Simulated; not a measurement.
# Co2F4, a composed functional: a self-consistent calculation at fixed positions

Program: an electronic-structure code (development build), plane waves with its own PAW datasets. The cell is a known structure type with other elements put in, at an estimated volume. It was generated, and needn't be a real material.

## Input

Lengths are in Å, energies in eV and positions fractional. Keys for the starting density, mixing and convergence are left out.

```yaml
crystal:
  lattice:
    - [4.738896, 0.0, 0.0]
    - [0.0, 4.738896, 0.0]
    - [0.0, 0.0, 3.235827]
  atoms:
    - { symbol: Co, position: [0.0, 0.0, 0.0], spin: 3.0 }
    - { symbol: Co, position: [0.5, 0.5, 0.5], spin: -3.0 }
    - { symbol: F, position: [0.302, 0.302, 0.0] }
    - { symbol: F, position: [0.198, 0.802, 0.5] }
    - { symbol: F, position: [0.698, 0.698, 0.0] }
    - { symbol: F, position: [0.802, 0.198, 0.5] }
kpoints:
  mp_grid: { grid: [4, 4, 6], shift: [0, 0, 0] }
magnetization:
  spin_polarized: true
scf:
  occupations: { method: fermi_dirac }
hamiltonian:
  pseudopotentials: { kind: paw }
  xc: { exchange: pbesol, correlation: pbesol, exx: { coeff: 0.248 } }
basis:
  ecutwfc: 420
```

## Result

- Free energy: -13414.8485 eV per cell, -2235.8081 eV per atom (its zero depends on the PAW datasets)
- Energy extrapolated to zero smearing: -13414.8485 eV per cell
- Valence electrons: 62
- k-points at the start of the run: 28
- Spin: collinear
- Total spin moment of the cell: about 0.0 μB

Electrons near each atom are the smooth valence density's integral over a sphere (radii in Å: Co 1.39, F 0.96). The spheres may overlap, only waves up to 11 Å⁻¹ are summed, and the values aren't ionic charges. The spin moments are the program's own, from other spheres that don't overlap.

| Atom | Electrons | Spin moment, μB |
|---|---|---|
| Co 1 | 16.30 | 2.65 |
| Co 2 | 16.30 | -2.65 |
| F 3 | 6.76 | -0.02 |
| F 4 | 6.76 | 0.02 |
| F 5 | 6.76 | -0.02 |
| F 6 | 6.76 | 0.02 |

Long-wave Fourier components of the smooth valence density, as its integral over the cell times exp(-iG·r), in electrons:

| h k l | d, Å | Re | Im |
|---|---|---|---|
| 1 1 0 | 3.351 | 28.4 | 0.00 |
| 1 -1 0 | 3.351 | 28.4 | 0.00 |
| 0 1 1 | 2.672 | 16.7 | 0.00 |
| 0 1 -1 | 2.672 | 16.7 | 0.00 |
| 1 0 1 | 2.672 | 16.7 | 0.00 |
| 1 0 -1 | 2.672 | 16.7 | 0.00 |
| 0 2 0 | 2.369 | 6.94 | 0.00 |
| 2 0 0 | 2.369 | 6.94 | 0.00 |
| 1 1 1 | 2.328 | -16.6 | 0.00 |
| 1 1 -1 | 2.328 | -16.6 | 0.00 |
| 1 -1 1 | 2.328 | 16.6 | 0.00 |
| 1 -1 -1 | 2.328 | 16.6 | 0.00 |
| 1 2 0 | 2.119 | 9.78 | 0.00 |
| 1 -2 0 | 2.119 | -9.78 | 0.00 |

This state isn't known to be the ground state.
